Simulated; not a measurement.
# SnSe4Cu2Zn, PBE: a self-consistent calculation at fixed positions

Program: an electronic-structure code (development build), plane waves with its own PAW datasets. The cell is a known structure type with other elements put in, at an estimated volume. It was generated, and needn't be a real material.

## Input

Lengths are in Å, energies in eV and positions fractional. Keys for the starting density, mixing and convergence are left out.

```yaml
crystal:
  lattice:
    - [0.0, 5.659459, 0.0]
    - [5.659459, 0.0, 0.0]
    - [2.82973, 2.82973, -5.543091]
  atoms:
    - { symbol: Sn, position: [0.5, 0.5, 0.0] }
    - { symbol: Se, position: [0.3973, 0.3973, 0.7236] }
    - { symbol: Se, position: [0.6027, 0.1209, 0.2764] }
    - { symbol: Se, position: [0.8791, 0.8791, 0.7236] }
    - { symbol: Se, position: [0.1209, 0.6027, 0.2764] }
    - { symbol: Cu, position: [0.75, 0.25, 0.5] }
    - { symbol: Cu, position: [0.25, 0.75, 0.5] }
    - { symbol: Zn, position: [0.0, 0.0, 0.0] }
kpoints:
  mp_grid: { grid: [4, 4, 3], shift: [0.5, 0.5, 0.0] }
magnetization:
  spin_polarized: false
scf:
  occupations: { method: cold, width: 0.1876 }
  lower_state_search: "off"
hamiltonian:
  pseudopotentials: { kind: paw }
  xc: pbe
basis:
  ecutwfc: 420
```

## Result

- Free energy: -44472.3301 eV per cell, -5559.0413 eV per atom (its zero depends on the PAW datasets)
- Energy extrapolated to zero smearing: -44472.3301 eV per cell
- Valence electrons: 128
- k-points at the start of the run: 16
- Spin: not polarised

Electrons near each atom are the smooth valence density's integral over a sphere (radii in Å: Sn 1.40, Se 1.40, Cu 1.40, Zn 1.40). The spheres may overlap, only waves up to 11 Å⁻¹ are summed, and the values aren't ionic charges.

| Atom | Electrons |
|---|---|
| Sn 1 | 12.45 |
| Se 2 | 15.22 |
| Se 3 | 15.22 |
| Se 4 | 15.22 |
| Se 5 | 15.22 |
| Cu 6 | 18.75 |
| Cu 7 | 18.75 |
| Zn 8 | 11.08 |

Long-wave Fourier components of the smooth valence density, as its integral over the cell times exp(-iG·r), in electrons:

| h k l | d, Å | Re | Im |
|---|---|---|---|
| 0 0 1 | 5.543 | -22.0 | 0.00 |
| 0 1 0 | 5.041 | -2.81 | 0.00 |
| 0 1 1 | 5.041 | -2.81 | 0.00 |
| 1 0 0 | 5.041 | -2.81 | 0.00 |
| 1 0 1 | 5.041 | -2.81 | 0.00 |
| 1 -1 0 | 4.002 | -12.8 | 0.00 |
| 1 1 1 | 4.002 | -12.8 | 0.00 |
| 1 1 2 | 3.245 | 47.5 | -44.9 |
| 1 -1 -1 | 3.245 | 47.5 | -45.0 |
| 1 1 0 | 3.245 | 47.5 | 44.9 |
| 1 -1 1 | 3.245 | 47.5 | 45.0 |
| 0 1 2 | 3.094 | 2.46 | 0.00 |
| 1 0 2 | 3.094 | 2.46 | 0.00 |
| 0 1 -1 | 3.094 | 2.46 | 0.00 |

This state isn't known to be the ground state.
